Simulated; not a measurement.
# Li4In4Se8, r2SCAN: a self-consistent calculation at fixed positions

Program: an electronic-structure code (development build), plane waves with its own PAW datasets. The cell is a known structure type with other elements put in, then strained and with its atoms displaced. It was generated, and needn't be a real material.

## Input

Lengths are in Å, energies in eV and positions fractional. Keys for the starting density, mixing and convergence are left out.

```yaml
crystal:
  lattice:
    - [6.729184, -0.040631, -0.037085]
    - [-0.043223, 7.203597, -0.024992]
    - [-0.046113, -0.029213, 8.361647]
  atoms:
    - { symbol: Li, position: [0.610318, 0.12029, 0.39096] }
    - { symbol: Li, position: [0.564517, 0.590147, 0.119073] }
    - { symbol: Li, position: [0.054709, 0.929135, 0.616248] }
    - { symbol: Li, position: [0.051456, 0.406081, 0.917988] }
    - { symbol: In, position: [0.071498, 0.470402, 0.362325] }
    - { symbol: In, position: [0.036495, 0.918485, 0.138193] }
    - { symbol: In, position: [0.542789, 0.607315, 0.6448] }
    - { symbol: In, position: [0.560921, 0.110548, 0.860669] }
    - { symbol: Se, position: [0.180852, 0.579106, 0.121052] }
    - { symbol: Se, position: [0.204937, 0.095292, 0.366322] }
    - { symbol: Se, position: [0.697034, 0.379222, 0.862239] }
    - { symbol: Se, position: [0.677263, 0.935321, 0.610055] }
    - { symbol: Se, position: [0.700494, 0.428105, 0.360689] }
    - { symbol: Se, position: [0.684973, 0.936673, 0.116338] }
    - { symbol: Se, position: [0.149331, 0.595833, 0.591314] }
    - { symbol: Se, position: [0.187777, 0.096726, 0.875559] }
kpoints:
  mp_grid: { grid: [3, 3, 2], shift: [0.5, 0.5, 0.0] }
magnetization:
  spin_polarized: false
scf:
  occupations: { method: cold, width: 0.0579 }
  lower_state_search: "off"
hamiltonian:
  pseudopotentials: { kind: paw }
  xc: r2scan
basis:
  ecutwfc: 500
```

## Result

- Free energy: -67105.0029 eV per cell, -4194.0627 eV per atom (its zero depends on the PAW datasets)
- Energy extrapolated to zero smearing: -67105.0029 eV per cell
- Valence electrons: 192
- k-points at the start of the run: 10
- Spin: not polarised

Electrons near each atom are the smooth valence density's integral over a sphere (radii in Å: Li 1.40, In 1.40, Se 1.40). The spheres may overlap, only waves up to 11 Å⁻¹ are summed, and the values aren't ionic charges.

| Atom | Electrons |
|---|---|
| Li 1 | 2.94 |
| Li 2 | 2.68 |
| Li 3 | 2.77 |
| Li 4 | 2.96 |
| In 5 | 11.92 |
| In 6 | 11.53 |
| In 7 | 11.33 |
| In 8 | 11.88 |
| Se 9 | 15.33 |
| Se 10 | 15.06 |
| Se 11 | 15.43 |
| Se 12 | 15.18 |
| Se 13 | 15.14 |
| Se 14 | 15.20 |
| Se 15 | 15.36 |
| Se 16 | 15.14 |

Long-wave Fourier components of the smooth valence density, as the integral over the cell of the density times exp(-iG·r), in electrons:

| h k l | d, Å | Re | Im |
|---|---|---|---|
| 0 0 1 | 8.361 | -0.94 | -3.51 |
| 0 1 0 | 7.203 | 0.96 | -3.96 |
| 1 0 0 | 6.729 | 3.35 | 2.31 |
| 0 1 -1 | 5.476 | 14.2 | -13.0 |
| 0 1 1 | 5.438 | 24.3 | -3.66 |
| 1 0 -1 | 5.271 | 10.2 | 25.8 |
| 1 0 1 | 5.214 | -11.2 | -22.4 |
| 1 -1 0 | 4.947 | -11.1 | -1.73 |
| 1 1 0 | 4.888 | -3.30 | 9.18 |
| 1 -1 -1 | 4.264 | 0.94 | -4.61 |
| 1 -1 1 | 4.251 | 1.67 | -7.72 |
| 1 1 -1 | 4.243 | 3.70 | 3.91 |
| 1 1 1 | 4.196 | 10.4 | 9.44 |
| 0 0 2 | 4.181 | -1.01 | 0.83 |

This state isn't known to be the ground state.
